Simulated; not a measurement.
# K2Ge2Lu2, r2SCAN0: a self-consistent calculation at fixed positions

Program: an electronic-structure code (development build), plane waves with its own PAW datasets. The cell is a known structure type with other elements put in, then strained and with its atoms displaced. It was generated, and needn't be a real material.

## Input

Lengths are in Å, energies in eV and positions fractional. Keys for the starting density, mixing and convergence are left out.

```yaml
crystal:
  lattice:
    - [4.660551, 0.136503, -0.021542]
    - [0.136503, 4.616298, 0.021874]
    - [-0.037793, 0.038375, 8.490849]
  atoms:
    - { symbol: K, position: [0.987834, 0.515726, 0.641862] }
    - { symbol: K, position: [0.439041, 0.026651, 0.379875] }
    - { symbol: Ge, position: [0.936083, 0.460095, 0.207466] }
    - { symbol: Ge, position: [0.538665, 0.980079, 0.809102] }
    - { symbol: Lu, position: [0.027974, 0.9889, 0.99494] }
    - { symbol: Lu, position: [0.464207, 0.486064, 0.999487] }
kpoints:
  mp_grid: { grid: [3, 3, 1], shift: [0, 0, 0] }
magnetization:
  spin_polarized: false
scf:
  occupations: { method: fermi_dirac, width: 0.0387 }
hamiltonian:
  pseudopotentials: { kind: paw }
  xc: r2scan0
basis:
  ecutwfc: 500
```

## Result

The hybrid ran on the mesh above. Its free energy and density were then corrected to a 4×4×2 mesh, by adding the change that an r2SCAN run showed between the two meshes.

- Free energy: -41168.6333 eV per cell, -6861.4389 eV per atom (its zero depends on the PAW datasets)
- Valence electrons: 96
- k-points at the start of the run: 5
- Spin: not polarised

Electrons near each atom are the smooth valence density's integral over a sphere (radii in Å: K 1.40, Ge 1.40, Lu 1.40). The spheres may overlap, only waves up to 11 Å⁻¹ are summed, and the values aren't ionic charges.

| Atom | Electrons |
|---|---|
| K 1 | 7.86 |
| K 2 | 7.84 |
| Ge 3 | 12.98 |
| Ge 4 | 13.10 |
| Lu 5 | 22.87 |
| Lu 6 | 22.87 |

Long-wave Fourier components of the smooth valence density, as its integral over the cell times exp(-iG·r), in electrons:

| h k l | d, Å | Re | Im |
|---|---|---|---|
| 0 0 1 | 8.490 | 44.4 | 1.11 |
| 1 0 0 | 4.654 | 0.05 | -2.66 |
| 0 1 0 | 4.610 | 0.28 | -2.32 |
| 0 0 2 | 4.245 | 20.6 | 3.48 |
| 1 0 -1 | 4.098 | -0.65 | 6.84 |
| 0 1 1 | 4.068 | -4.68 | 12.5 |
| 1 0 1 | 4.065 | -0.86 | -15.3 |
| 0 1 -1 | 4.035 | 5.91 | -12.9 |
| 1 1 0 | 3.376 | 5.88 | -2.48 |
| 1 -1 0 | 3.183 | 5.67 | -3.45 |
| 1 0 -2 | 3.151 | -5.00 | 8.13 |
| 0 1 2 | 3.138 | 1.52 | 23.8 |
| 1 1 1 | 3.138 | 27.8 | 1.55 |
| 1 1 -1 | 3.137 | 43.2 | 4.64 |

This state isn't known to be the ground state.
